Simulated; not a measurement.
# Cl8Bi4Ag4S3, PBE: a self-consistent calculation at fixed positions

Program: an electronic-structure code (development build), plane waves with its own PAW datasets. The cell is a crystal's, with a point defect. It was generated, and needn't be a real material.

## Input

Lengths are in Å, energies in eV and positions fractional. Keys for the starting density, mixing and convergence are left out.

```yaml
crystal:
  lattice:
    - [7.950494, -0.004563, -0.025479]
    - [1.991562, -7.026017, 0.05034]
    - [0.028309, 0.072989, -8.396423]
  atoms:
    - { symbol: Cl, position: [0.160235, 0.330874, 0.440866] }
    - { symbol: Cl, position: [0.665403, 0.329461, 0.437544] }
    - { symbol: Cl, position: [0.317454, 0.700163, 0.936082] }
    - { symbol: Cl, position: [0.819198, 0.677322, 0.94468] }
    - { symbol: Cl, position: [0.332067, 0.681596, 0.552846] }
    - { symbol: Cl, position: [0.822189, 0.700796, 0.547406] }
    - { symbol: Cl, position: [0.155895, 0.331609, 0.062563] }
    - { symbol: Cl, position: [0.672065, 0.298445, 0.058108] }
    - { symbol: Bi, position: [0.157616, 0.417104, 0.737991] }
    - { symbol: Bi, position: [0.644655, 0.399382, 0.748013] }
    - { symbol: Bi, position: [0.35798, 0.559948, 0.22504] }
    - { symbol: Bi, position: [0.842159, 0.606705, 0.249832] }
    - { symbol: Ag, position: [0.003922, 0.989333, 0.47978] }
    - { symbol: Ag, position: [0.510608, 0.99947, 0.492885] }
    - { symbol: Ag, position: [0.000382, 0.982875, 0.006023] }
    - { symbol: Ag, position: [0.499331, 0.982525, 0.997557] }
    - { symbol: S, position: [0.9599, 0.168374, 0.749133] }
    - { symbol: S, position: [0.052017, 0.833203, 0.260668] }
    - { symbol: S, position: [0.540276, 0.841713, 0.249645] }
kpoints:
  mp_grid: { grid: [3, 3, 2], shift: [0.5, 0.5, 0.5] }
magnetization:
  spin_polarized: false
scf:
  occupations: { method: fermi_dirac, width: 0.0136 }
  lower_state_search: "off"
hamiltonian:
  pseudopotentials: { kind: paw }
  xc: pbe
basis:
  ecutwfc: 420
```

## Result

- Free energy: -91298.6736 eV per cell, -4805.1933 eV per atom (its zero depends on the PAW datasets)
- Energy extrapolated to zero smearing: -91298.6736 eV per cell
- Valence electrons: 210
- k-points at the start of the run: 9
- Spin: not polarised

Electrons near each atom are the smooth valence density's integral over a sphere (radii in Å: Cl 1.28, Bi 1.40, Ag 1.40, S 1.32). The spheres may overlap, only waves up to 11 Å⁻¹ are summed, and the values aren't ionic charges.

| Atom | Electrons |
|---|---|
| Cl 1 | 6.22 |
| Cl 2 | 6.21 |
| Cl 3 | 6.21 |
| Cl 4 | 6.22 |
| Cl 5 | 6.18 |
| Cl 6 | 6.23 |
| Cl 7 | 6.20 |
| Cl 8 | 6.20 |
| Bi 9 | 12.61 |
| Bi 10 | 12.62 |
| Bi 11 | 12.56 |
| Bi 12 | 12.72 |
| Ag 13 | 18.19 |
| Ag 14 | 17.93 |
| Ag 15 | 17.99 |
| Ag 16 | 17.91 |
| S 17 | 5.33 |
| S 18 | 5.63 |
| S 19 | 5.50 |

Long-wave Fourier components of the smooth valence density, as its integral over the cell times exp(-iG·r), in electrons:

| h k l | d, Å | Re | Im |
|---|---|---|---|
| 0 0 1 | 8.395 | 0.41 | -9.58 |
| 1 0 0 | 7.647 | 3.62 | 2.31 |
| 0 1 0 | 7.024 | 13.7 | 8.87 |
| 1 1 0 | 6.065 | 3.35 | 2.45 |
| 1 0 1 | 5.684 | -0.78 | 0.63 |
| 1 0 -1 | 5.623 | -1.51 | -3.28 |
| 0 1 -1 | 5.432 | -22.1 | 7.32 |
| 0 1 1 | 5.343 | 21.7 | -2.00 |
| 1 1 -1 | 4.930 | -1.72 | -5.06 |
| 1 1 1 | 4.903 | 5.38 | 1.43 |
| 1 -1 0 | 4.586 | 3.14 | 4.16 |
| 0 0 2 | 4.198 | 37.4 | 0.87 |
| 1 -1 1 | 4.055 | -5.93 | -3.47 |
| 1 -1 -1 | 3.995 | 2.86 | 5.25 |

This state isn't known to be the ground state.
